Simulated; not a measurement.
# Cs2Cl4Cd, PBE: a self-consistent calculation at fixed positions

Program: an electronic-structure code (development build), plane waves with its own PAW datasets. The cell is a crystal's, with a point defect. It was generated, and needn't be a real material.

## Input

Lengths are in Å, energies in eV and positions fractional. Keys for the starting density, mixing and convergence are left out.

```yaml
crystal:
  lattice:
    - [-0.078791, 5.25559, 0.096383]
    - [5.295144, -0.078791, 0.129213]
    - [2.400847, 2.433747, -8.85713]
  atoms:
    - { symbol: Cs, position: [0.351143, 0.365764, 0.274452] }
    - { symbol: Cs, position: [0.656757, 0.623258, 0.723074] }
    - { symbol: Cl, position: [0.034448, 0.974908, 0.001075] }
    - { symbol: Cl, position: [0.119092, 0.165863, 0.700294] }
    - { symbol: Cl, position: [0.828083, 0.845361, 0.322792] }
    - { symbol: Cd, position: [0.525091, 0.973128, 0.993941] }
    - { symbol: Cl, position: [0.973867, 0.530988, 0.00437] }
kpoints:
  mp_grid: { grid: [4, 4, 2], shift: [0.0, 0.5, 0.5] }
magnetization:
  spin_polarized: false
scf:
  occupations: { method: fermi_dirac }
  lower_state_search: "off"
hamiltonian:
  pseudopotentials: { kind: paw }
  xc: pbe
basis:
  ecutwfc: 420
```

## Result

- Free energy: -23919.8783 eV per cell, -3417.1255 eV per atom (its zero depends on the PAW datasets)
- Energy extrapolated to zero smearing: -23919.8111 eV per cell
- Valence electrons: 66
- k-points at the start of the run: 16
- Spin: not polarised

Electrons near each atom are the smooth valence density's integral over a sphere (radii in Å: Cs 1.40, Cl 1.28, Cd 1.40). The spheres may overlap, only waves up to 11 Å⁻¹ are summed, and the values aren't ionic charges.

| Atom | Electrons |
|---|---|
| Cs 1 | 6.68 |
| Cs 2 | 6.68 |
| Cl 3 | 6.15 |
| Cl 4 | 6.17 |
| Cl 5 | 6.17 |
| Cd 6 | 18.63 |
| Cl 7 | 6.13 |

Long-wave Fourier components of the smooth valence density, as its integral over the cell times exp(-iG·r), in electrons:

| h k l | d, Å | Re | Im |
|---|---|---|---|
| 0 0 1 | 8.958 | 24.4 | 0.82 |
| 0 1 0 | 5.140 | 14.8 | 4.31 |
| 1 0 0 | 5.090 | -5.78 | 3.76 |
| 0 1 1 | 5.007 | 16.1 | 4.47 |
| 1 0 1 | 4.990 | -8.62 | 2.23 |
| 0 0 2 | 4.479 | 8.99 | 1.84 |
| 0 1 -1 | 4.058 | 13.6 | 3.47 |
| 1 0 -1 | 4.017 | -6.93 | 0.47 |
| 1 0 2 | 3.874 | -8.63 | 0.43 |
| 0 1 2 | 3.868 | 13.8 | 7.58 |
| 1 -1 0 | 3.786 | 3.15 | 3.07 |
| 1 1 1 | 3.670 | 2.28 | -0.15 |
| 1 -1 1 | 3.497 | -18.3 | 0.77 |
| 1 -1 -1 | 3.477 | -18.5 | 1.69 |

This state isn't known to be the ground state.
